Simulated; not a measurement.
# Ca2Na2C3O9S, PBE: a self-consistent calculation at fixed positions

Program: an electronic-structure code (development build), plane waves with its own PAW datasets. The cell is a crystal's, with a point defect. It was generated, and needn't be a real material.

## Input

Lengths are in Å, energies in eV and positions fractional. Keys for the starting density, mixing and convergence are left out.

```yaml
crystal:
  lattice:
    - [-5.279385, 0.019464, -0.001651]
    - [0.022889, -5.986233, 3.624326]
    - [-0.020516, 5.978812, 3.612808]
  atoms:
    - { symbol: Ca, position: [0.494283, 0.782487, 0.21491] }
    - { symbol: Ca, position: [0.508326, 0.21429, 0.765621] }
    - { symbol: Na, position: [0.990619, 0.923618, 0.91355] }
    - { symbol: Na, position: [0.489009, 0.605975, 0.60322] }
    - { symbol: C, position: [0.005858, 0.876989, 0.469105] }
    - { symbol: C, position: [0.992339, 0.444028, 0.87333] }
    - { symbol: O, position: [0.003675, 0.874675, 0.281779] }
    - { symbol: O, position: [0.995129, 0.272106, 0.882832] }
    - { symbol: O, position: [0.77888, 0.868006, 0.559927] }
    - { symbol: O, position: [0.228528, 0.55938, 0.855126] }
    - { symbol: O, position: [0.213573, 0.865058, 0.555628] }
    - { symbol: O, position: [0.762177, 0.561504, 0.866834] }
    - { symbol: C, position: [0.516578, 0.220077, 0.22309] }
    - { symbol: O, position: [0.509046, 0.031958, 0.043263] }
    - { symbol: O, position: [0.510607, 0.211486, 0.41422] }
    - { symbol: O, position: [0.526663, 0.398409, 0.209808] }
    - { symbol: S, position: [0.925149, 0.499212, 0.235614] }
kpoints:
  mp_grid: { grid: [4, 3, 3], shift: [0.0, 0.0, 0.5] }
magnetization:
  spin_polarized: false
scf:
  occupations: { method: fermi_dirac }
  lower_state_search: "off"
hamiltonian:
  pseudopotentials: { kind: paw }
  xc: pbe
basis:
  ecutwfc: 420
```

## Result

- Free energy: -13371.9544 eV per cell, -786.5856 eV per atom (its zero depends on the PAW datasets)
- Energy extrapolated to zero smearing: -13371.8498 eV per cell
- Valence electrons: 110
- k-points at the start of the run: 19
- Spin: not polarised

Electrons near each atom are the smooth valence density's integral over a sphere (radii in Å: Ca 1.40, Na 1.40, C 1.06, O 0.95, S 1.32). The spheres may overlap, only waves up to 11 Å⁻¹ are summed, and the values aren't ionic charges.

| Atom | Electrons |
|---|---|
| Ca 1 | 8.33 |
| Ca 2 | 8.32 |
| Na 3 | 8.18 |
| Na 4 | 8.31 |
| C 5 | 5.69 |
| C 6 | 4.97 |
| O 7 | 5.90 |
| O 8 | 5.98 |
| O 9 | 5.84 |
| O 10 | 5.66 |
| O 11 | 5.96 |
| O 12 | 5.70 |
| C 13 | 5.49 |
| O 14 | 5.87 |
| O 15 | 5.83 |
| O 16 | 5.90 |
| S 17 | 5.12 |

Long-wave Fourier components of the smooth valence density, as its integral over the cell times exp(-iG·r), in electrons:

| h k l | d, Å | Re | Im |
|---|---|---|---|
| 0 1 0 | 6.198 | 1.82 | 7.88 |
| 0 0 1 | 6.187 | 4.83 | 3.83 |
| 0 1 -1 | 5.982 | -9.10 | -4.56 |
| 1 0 0 | 5.279 | -10.4 | 4.23 |
| 1 -1 0 | 4.028 | 3.90 | -13.2 |
| 1 0 1 | 4.022 | 11.0 | 10.4 |
| 1 1 0 | 4.010 | 8.14 | 10.6 |
| 1 0 -1 | 4.010 | 6.52 | -6.81 |
| 1 -1 1 | 3.973 | -14.9 | 6.86 |
| 1 1 -1 | 3.944 | -9.88 | -6.32 |
| 0 1 1 | 3.619 | -1.59 | -14.6 |
| 0 2 -1 | 3.496 | -1.40 | -7.84 |
| 0 1 -2 | 3.490 | 2.82 | 9.96 |
| 0 2 0 | 3.099 | 0.35 | 10.6 |

This state isn't known to be the ground state.
